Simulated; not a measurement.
# Cl6V2, LDA: a self-consistent calculation at fixed positions

Program: an electronic-structure code (development build), plane waves with its own PAW datasets. The cell is a known structure type with other elements put in, at an estimated volume. It was generated, and needn't be a real material.

## Input

Lengths are in Å, energies in eV and positions fractional. Keys for the starting density, mixing and convergence are left out.

```yaml
crystal:
  lattice:
    - [2.9451335, 5.09829873, 0.0]
    - [2.9451335, -5.09829873, 0.0]
    - [1.9631615, 0.0, -5.637421]
  atoms:
    - { symbol: Cl, position: [0.226, 0.226, 0.781] }
    - { symbol: Cl, position: [0.774, 0.774, 0.219] }
    - { symbol: Cl, position: [0.425, 0.075, 0.219] }
    - { symbol: Cl, position: [0.925, 0.575, 0.781] }
    - { symbol: Cl, position: [0.575, 0.925, 0.781] }
    - { symbol: Cl, position: [0.075, 0.425, 0.219] }
    - { symbol: V, position: [0.167, 0.833, 0.0], spin: 2.0 }
    - { symbol: V, position: [0.833, 0.167, 0.0], spin: 2.0 }
kpoints:
  mp_grid: { grid: [4, 4, 3], shift: [0.0, 0.0, 0.0] }
magnetization:
  spin_polarized: true
scf:
  occupations: { method: fermi_dirac }
hamiltonian:
  pseudopotentials: { kind: paw }
  xc: lda
basis:
  ecutwfc: 420
```

## Result

- Free energy: -11994.8161 eV per cell, -1499.3520 eV per atom (its zero depends on the PAW datasets)
- Energy extrapolated to zero smearing: -11994.7084 eV per cell
- Valence electrons: 68
- k-points at the start of the run: 17
- Spin: collinear
- Total spin moment of the cell: about 4.0 μB

Electrons near each atom are the smooth valence density's integral over a sphere (radii in Å: Cl 1.28, V 1.40). The spheres may overlap, only waves up to 11 Å⁻¹ are summed, and the values aren't ionic charges. The spin moments are the program's own, from other spheres that don't overlap.

| Atom | Electrons | Spin moment, μB |
|---|---|---|
| Cl 1 | 6.28 | 0.01 |
| Cl 2 | 6.28 | 0.01 |
| Cl 3 | 6.30 | 0.01 |
| Cl 4 | 6.30 | 0.01 |
| Cl 5 | 6.30 | 0.01 |
| Cl 6 | 6.30 | 0.01 |
| V 7 | 12.69 | 1.58 |
| V 8 | 12.69 | 1.58 |

Long-wave Fourier components of the smooth valence density, as the integral over the cell of the density times exp(-iG·r), in electrons:

| h k l | d, Å | Re | Im |
|---|---|---|---|
| 0 0 1 | 5.637 | 28.9 | 0.00 |
| 1 -1 0 | 5.098 | -12.7 | 0.00 |
| 1 0 0 | 4.883 | 12.2 | 0.00 |
| 0 1 0 | 4.883 | 12.2 | 0.00 |
| 1 0 1 | 4.367 | 11.2 | 0.00 |
| 0 1 1 | 4.367 | 11.2 | 0.00 |
| 1 -1 1 | 3.781 | -9.88 | 0.00 |
| 1 -1 -1 | 3.781 | -9.88 | 0.00 |
| 1 0 -1 | 3.255 | 8.31 | 0.00 |
| 0 1 -1 | 3.255 | 8.31 | 0.00 |
| 1 1 1 | 2.901 | 14.3 | 0.00 |
| 2 -1 0 | 2.900 | -15.2 | 0.00 |
| 1 -2 0 | 2.900 | -15.2 | 0.00 |
| 0 1 2 | 2.819 | 7.19 | 0.00 |

This state isn't known to be the ground state.
